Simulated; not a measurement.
# Pb2Pd4Y2, r2SCAN: a self-consistent calculation at fixed positions

Program: an electronic-structure code (development build), plane waves with its own PAW datasets. The cell is strained, with displaced atoms. It was generated, and needn't be a real material.

## Input

Lengths are in Å, energies in eV and positions fractional. Keys for the starting density, mixing and convergence are left out.

```yaml
crystal:
  lattice:
    - [-3.432385, 6.881243, 3.39083]
    - [3.320647, -0.036403, 3.351899]
    - [3.348331, 3.430638, -0.064087]
  atoms:
    - { symbol: Pb, position: [0.986427, 0.096561, 0.935189] }
    - { symbol: Pb, position: [0.4636, 0.41676, 0.004999] }
    - { symbol: Pd, position: [0.115165, 0.427699, 0.189713] }
    - { symbol: Pd, position: [0.686852, 0.903161, 0.223766] }
    - { symbol: Pd, position: [0.34526, 0.119012, 0.770178] }
    - { symbol: Pd, position: [0.901143, 0.708825, 0.709046] }
    - { symbol: "Y", position: [0.292965, 0.795452, 0.466565] }
    - { symbol: "Y", position: [0.741689, 0.335464, 0.486638] }
kpoints:
  mp_grid: { grid: [3, 5, 5], shift: [0.5, 0.0, 0.0] }
magnetization:
  spin_polarized: false
scf:
  occupations: { method: fermi_dirac }
  lower_state_search: "off"
hamiltonian:
  pseudopotentials: { kind: paw }
  xc: r2scan
basis:
  ecutwfc: 500
```

## Result

- Free energy: -59507.4153 eV per cell, -7438.4269 eV per atom (its zero depends on the PAW datasets)
- Energy extrapolated to zero smearing: -59507.3536 eV per cell
- Valence electrons: 122
- k-points at the start of the run: 38
- Spin: not polarised

Electrons near each atom are the smooth valence density's integral over a sphere (radii in Å: Pb 1.40, Pd 1.40, Y 1.40). The spheres may overlap, only waves up to 11 Å⁻¹ are summed, and the values aren't ionic charges.

| Atom | Electrons |
|---|---|
| Pb 1 | 12.33 |
| Pb 2 | 12.33 |
| Pd 3 | 17.35 |
| Pd 4 | 17.61 |
| Pd 5 | 17.53 |
| Pd 6 | 17.35 |
| Y 7 | 9.03 |
| Y 8 | 9.01 |

Long-wave Fourier components of the smooth valence density, as the integral over the cell of the density times exp(-iG·r), in electrons:

| h k l | d, Å | Re | Im |
|---|---|---|---|
| 1 0 0 | 7.904 | 7.53 | -1.19 |
| 1 0 1 | 4.154 | 7.34 | -3.44 |
| 0 1 0 | 4.084 | 3.58 | -3.72 |
| 0 1 1 | 4.026 | 1.40 | -5.67 |
| 0 0 1 | 3.964 | 10.4 | 2.10 |
| 2 0 0 | 3.952 | -3.41 | 11.0 |
| 1 -1 0 | 3.920 | 8.53 | -0.94 |
| 1 1 1 | 3.865 | 3.28 | 10.2 |
| 2 0 1 | 3.444 | -20.6 | 6.36 |
| 1 1 0 | 3.393 | -21.7 | 11.2 |
| 1 -1 -1 | 3.362 | -22.3 | 1.61 |
| 1 0 -1 | 3.142 | -5.25 | -8.25 |
| 2 -1 0 | 3.128 | -6.40 | 14.8 |
| 2 1 1 | 3.098 | -8.92 | -3.32 |

This state isn't known to be the ground state.
